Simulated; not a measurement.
# Zr4Sn2S2, a composed functional: a self-consistent calculation at fixed positions

Program: an electronic-structure code (development build), plane waves with its own PAW datasets. The cell is a known structure type with other elements put in, at an estimated volume. It was generated, and needn't be a real material.

## Input

Lengths are in Å, energies in eV and positions fractional. Keys for the starting density, mixing and convergence are left out.

```yaml
crystal:
  lattice:
    - [1.862484, 3.225915, 0.0]
    - [-1.862484, 3.225915, 0.0]
    - [0.0, 0.0, 13.28309]
  atoms:
    - { symbol: Zr, position: [0.33333, 0.33334, 0.099] }
    - { symbol: Zr, position: [0.66666, 0.66667, 0.599] }
    - { symbol: Zr, position: [0.33333, 0.33334, 0.401] }
    - { symbol: Zr, position: [0.66667, 0.66667, 0.901] }
    - { symbol: Sn, position: [0.0, 0.0, 0.0] }
    - { symbol: Sn, position: [0.0, 0.0, 0.5] }
    - { symbol: S, position: [0.66667, 0.66666, 0.25] }
    - { symbol: S, position: [0.33334, 0.33333, 0.75] }
kpoints:
  mp_grid: { grid: [6, 6, 2], shift: [0.0, 0.0, 0.5] }
magnetization:
  spin_polarized: false
scf:
  occupations: { method: fermi_dirac }
  lower_state_search: "off"
hamiltonian:
  pseudopotentials: { kind: paw }
  xc:
    exchange: { pbe: { weight: 1.0, kappa: 0.63, mu: 0.1432 } }
    correlation: pbe
basis:
  ecutwfc: 420
```

## Result

- Free energy: -30215.0522 eV per cell, -3776.8815 eV per atom (its zero depends on the PAW datasets)
- Energy extrapolated to zero smearing: -30215.0191 eV per cell
- Valence electrons: 88
- k-points at the start of the run: 7
- Spin: not polarised

Electrons near each atom are the smooth valence density's integral over a sphere (radii in Å: Zr 1.40, Sn 1.40, S 1.32). The spheres may overlap, only waves up to 11 Å⁻¹ are summed, and the values aren't ionic charges.

| Atom | Electrons |
|---|---|
| Zr 1 | 10.32 |
| Zr 2 | 10.32 |
| Zr 3 | 10.32 |
| Zr 4 | 10.32 |
| Sn 5 | 13.36 |
| Sn 6 | 13.36 |
| S 7 | 5.21 |
| S 8 | 5.21 |

Long-wave Fourier components of the smooth valence density, as its integral over the cell times exp(-iG·r), in electrons:

| h k l | d, Å | Re | Im |
|---|---|---|---|
| 0 0 2 | 6.641 | 27.7 | 0.00 |
| 0 0 4 | 3.321 | 3.36 | 0.00 |
| 1 1 0 | 3.226 | 1.77 | 0.00 |
| 0 1 0 | 3.226 | 1.77 | 0.00 |
| 1 0 0 | 3.226 | 1.77 | 0.00 |
| 1 1 1 | 3.135 | 7.61 | 0.00 |
| 1 1 -1 | 3.135 | -7.61 | 0.00 |
| 0 1 1 | 3.135 | -7.61 | 0.00 |
| 0 1 -1 | 3.135 | 7.61 | 0.00 |
| 1 0 1 | 3.135 | -7.61 | 0.00 |
| 1 0 -1 | 3.135 | 7.61 | 0.00 |
| 1 1 2 | 2.902 | 14.5 | 0.00 |
| 1 1 -2 | 2.902 | 14.5 | 0.00 |
| 0 1 2 | 2.902 | 14.5 | 0.00 |

This state isn't known to be the ground state.
